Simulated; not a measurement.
# Te3Cr3, a composed functional: a self-consistent calculation at fixed positions

Program: an electronic-structure code (development build), plane waves with its own PAW datasets. The system is an isolated atom, molecule or cluster in a periodic box.

## Input

Lengths are in Å, energies in eV and positions fractional. Keys for the starting density, mixing and convergence are left out.

```yaml
crystal:
  lattice:
    - [13.805636, 0.0, 0.0]
    - [0.0, 13.805636, 0.0]
    - [0.0, 0.0, 13.805636]
  atoms:
    - { symbol: Te, position: [0.5, 0.5, 0.5] }
    - { symbol: Cr, position: [0.383363861, 0.387393636, 0.5] }
    - { symbol: Cr, position: [0.552285166, 0.389055723, 0.36778857] }
    - { symbol: Te, position: [0.435649027, 0.276449359, 0.36778857] }
    - { symbol: Cr, position: [0.552285166, 0.389055723, 0.63221143] }
    - { symbol: Te, position: [0.435649027, 0.276449359, 0.63221143] }
kpoints:
  mp_grid: { grid: [1, 1, 1], shift: [0.0, 0.0, 0.0] }
magnetization:
  spin_polarized: false
scf:
  occupations: { method: fermi_dirac, width: 0.0951 }
  lower_state_search: "off"
hamiltonian:
  pseudopotentials: { kind: paw }
  xc:
    exchange: { pbe: { weight: 1.0, kappa: 0.578, mu: 0.1127 } }
    correlation: { pbe: { weight: 1.0, beta: 0.0417 } }
basis:
  ecutwfc: 420
```

## Result

- Free energy: -30697.6904 eV per cell, -5116.2817 eV per atom (its zero depends on the PAW datasets)
- Energy extrapolated to zero smearing: -30697.3817 eV per cell
- Valence electrons: 90
- k-points at the start of the run: 1
- Spin: not polarised

Electrons near each atom are the smooth valence density's integral over a sphere (radii in Å: Te 1.40, Cr 1.40). The spheres may overlap, only waves up to 11 Å⁻¹ are summed, and the values aren't ionic charges.

| Atom | Electrons |
|---|---|
| Te 1 | 14.47 |
| Cr 2 | 13.62 |
| Cr 3 | 13.37 |
| Te 4 | 14.34 |
| Cr 5 | 13.37 |
| Te 6 | 14.34 |

Long-wave Fourier components of the smooth valence density, as its integral over the cell times exp(-iG·r), in electrons:

| h k l | d, Å | Re | Im |
|---|---|---|---|
| 0 0 1 | 13.806 | -68.7 | 0.00 |
| 0 1 0 | 13.806 | -51.8 | -57.0 |
| 1 0 0 | 13.806 | -80.3 | -12.8 |
| 0 1 1 | 9.762 | 42.4 | 40.3 |
| 0 1 -1 | 9.762 | 42.4 | 40.3 |
| 1 0 1 | 9.762 | 61.0 | 11.1 |
| 1 0 -1 | 9.762 | 61.0 | 11.1 |
| 1 1 0 | 9.762 | 34.5 | 52.4 |
| 1 -1 0 | 9.762 | 58.7 | -47.8 |
| 1 1 1 | 7.971 | -28.2 | -38.5 |
| 1 1 -1 | 7.971 | -28.2 | -38.5 |
| 1 -1 1 | 7.971 | -47.6 | 31.5 |
| 1 -1 -1 | 7.971 | -47.6 | 31.5 |
| 0 0 2 | 6.903 | 22.4 | 0.00 |

This state isn't known to be the ground state.
